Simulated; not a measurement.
# Pt4Sm2Sn6, PBE: a self-consistent calculation at fixed positions

Program: an electronic-structure code (development build), plane waves with its own PAW datasets. The cell is a known structure type with other elements put in, at an estimated volume. It was generated, and needn't be a real material.

## Input

Lengths are in Å, energies in eV and positions fractional. Keys for the starting density, mixing and convergence are left out.

```yaml
crystal:
  lattice:
    - [0.0, 10.54187151, 0.0]
    - [-3.04317799, 5.27093575, 4.72204929]
    - [3.04317799, 5.27093575, 4.72204929]
  atoms:
    - { symbol: Pt, position: [0.33335, 5.0e-05, 0.99995] }
    - { symbol: Pt, position: [0.83335, 0.50005, 0.49995] }
    - { symbol: Pt, position: [0.16665, 0.50005, 0.49995] }
    - { symbol: Pt, position: [0.66665, 5.0e-05, 0.99995] }
    - { symbol: Sm, position: [0.0, 0.0, 0.0], spin: 5.0 }
    - { symbol: Sm, position: [0.5, 0.5, 0.5], spin: -5.0 }
    - { symbol: Sn, position: [0.25, 0.25, 0.25] }
    - { symbol: Sn, position: [0.75, 0.75, 0.75] }
    - { symbol: Sn, position: [0.0, 0.0, 0.5] }
    - { symbol: Sn, position: [0.5, 0.5, 0.0] }
    - { symbol: Sn, position: [0.0, 0.5, 0.0] }
    - { symbol: Sn, position: [0.5, 0.0, 0.5] }
kpoints:
  mp_grid: { grid: [3, 4, 4], shift: [0.5, 0.0, 0.0] }
magnetization:
  spin_polarized: true
scf:
  occupations: { method: fermi_dirac, width: 0.0791 }
hamiltonian:
  pseudopotentials: { kind: paw }
  xc: pbe
basis:
  ecutwfc: 420
```

## Result

- Free energy: -102731.4535 eV per cell, -8560.9545 eV per atom (its zero depends on the PAW datasets)
- Energy extrapolated to zero smearing: -102731.2500 eV per cell
- Valence electrons: 188
- k-points at the start of the run: 17
- Spin: collinear
- Total spin moment of the cell: about 0.0 μB

Electrons near each atom are the smooth valence density's integral over a sphere (radii in Å: Pt 1.40, Sm 1.40, Sn 1.40). The spheres may overlap, only waves up to 11 Å⁻¹ are summed, and the values aren't ionic charges. The spin moments are the program's own, from other spheres that don't overlap.

| Atom | Electrons | Spin moment, μB |
|---|---|---|
| Pt 1 | 16.85 | 0.01 |
| Pt 2 | 16.85 | -0.01 |
| Pt 3 | 16.85 | -0.01 |
| Pt 4 | 16.85 | 0.01 |
| Sm 5 | 13.62 | 5.74 |
| Sm 6 | 13.62 | -5.74 |
| Sn 7 | 12.23 | 0.00 |
| Sn 8 | 12.23 | 0.00 |
| Sn 9 | 12.23 | 0.00 |
| Sn 10 | 12.23 | 0.00 |
| Sn 11 | 12.23 | 0.00 |
| Sn 12 | 12.23 | 0.00 |

Long-wave Fourier components of the smooth valence density, as its integral over the cell times exp(-iG·r), in electrons:

| h k l | d, Å | Re | Im |
|---|---|---|---|
| 1 0 1 | 5.271 | -28.0 | -0.01 |
| 1 1 0 | 5.271 | -28.0 | 0.01 |
| 2 1 1 | 5.271 | -28.0 | 0.00 |
| 0 1 1 | 4.722 | 17.1 | 0.00 |
| 1 1 2 | 3.517 | 13.5 | -0.01 |
| 1 2 1 | 3.517 | 13.5 | 0.01 |
| 1 0 -1 | 3.517 | 13.5 | 0.01 |
| 1 -1 0 | 3.517 | 13.5 | -0.01 |
| 2 0 0 | 3.517 | 13.5 | 0.00 |
| 2 2 2 | 3.517 | 13.5 | 0.00 |
| 0 1 -1 | 3.043 | 45.1 | -0.03 |
| 3 1 2 | 3.043 | 45.1 | 0.01 |
| 3 2 1 | 3.043 | 45.1 | -0.01 |
| 2 0 2 | 2.635 | 39.4 | -0.01 |

This state isn't known to be the ground state. An open f shell has many self-consistent states, and a run often ends in a higher one.
